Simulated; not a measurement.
# Ca2CuO3, PBE: a self-consistent calculation at fixed positions

Program: an electronic-structure code (development build), plane waves with its own PAW datasets. The cell is strained, with displaced atoms. It was generated, and needn't be a real material.

## Input

Lengths are in Å, energies in eV and positions fractional. Keys for the starting density, mixing and convergence are left out.

```yaml
crystal:
  lattice:
    - [0.015997, 0.00719, 3.199122]
    - [0.00304, -3.691765, -0.008337]
    - [5.941064, 1.837365, -1.565354]
  atoms:
    - { symbol: Ca, position: [0.702899, 0.132665, 0.306611] }
    - { symbol: Ca, position: [0.366785, 0.860247, 0.669822] }
    - { symbol: Cu, position: [0.009459, 0.486341, 0.01378], spin: 1, spin_axis: [0.92646, 0.28652, -0.2441] }
    - { symbol: O, position: [0.891766, 0.277389, 0.662292] }
    - { symbol: O, position: [0.21978, 0.664459, 0.352212] }
    - { symbol: O, position: [0.987539, 0.027016, 0.966257] }
kpoints:
  mp_grid: { grid: [6, 5, 3], shift: [0.0, 0.0, 0.0] }
magnetization:
  noncollinear: true
  spin_orbit: false
scf:
  occupations: { method: fermi_dirac }
hamiltonian:
  pseudopotentials: { kind: paw }
  xc: pbe
basis:
  ecutwfc: 420
```

## Result

- Free energy: -11964.4052 eV per cell, -1994.0675 eV per atom (its zero depends on the PAW datasets)
- Energy extrapolated to zero smearing: -11964.3769 eV per cell
- Valence electrons: 57
- k-points at the start of the run: 46
- Spin: spinor wavefunctions, with every site's spin moment under 0.01 μB

Electrons near each atom are the smooth valence density's integral over a sphere (radii in Å: Ca 1.40, Cu 1.40, O 0.95). The spheres may overlap, only waves up to 11 Å⁻¹ are summed, and the values aren't ionic charges.

| Atom | Electrons |
|---|---|
| Ca 1 | 8.76 |
| Ca 2 | 9.20 |
| Cu 3 | 19.65 |
| O 4 | 5.69 |
| O 5 | 5.75 |
| O 6 | 5.83 |

Long-wave Fourier components of the smooth valence density, as its integral over the cell times exp(-iG·r), in electrons:

| h k l | d, Å | Re | Im |
|---|---|---|---|
| 0 0 1 | 5.950 | 9.64 | -0.47 |
| 0 1 0 | 3.528 | -5.41 | -2.55 |
| 0 1 -1 | 3.524 | -10.9 | -6.12 |
| 1 0 0 | 3.097 | 18.1 | -0.92 |
| 1 0 -1 | 3.082 | 16.3 | 0.63 |
| 0 0 2 | 2.975 | 7.68 | -1.52 |
| 0 1 1 | 2.705 | -11.3 | 0.40 |
| 0 1 -2 | 2.700 | -11.9 | -2.33 |
| 1 0 1 | 2.502 | 19.0 | 0.83 |
| 1 0 -2 | 2.478 | 17.9 | -1.14 |
| 1 -1 0 | 2.423 | -24.4 | 8.79 |
| 1 1 -1 | 2.412 | -25.6 | 0.82 |
| 1 -1 1 | 2.249 | -1.57 | 2.01 |
| 1 1 0 | 2.242 | -1.71 | -1.92 |

This state isn't known to be the ground state.
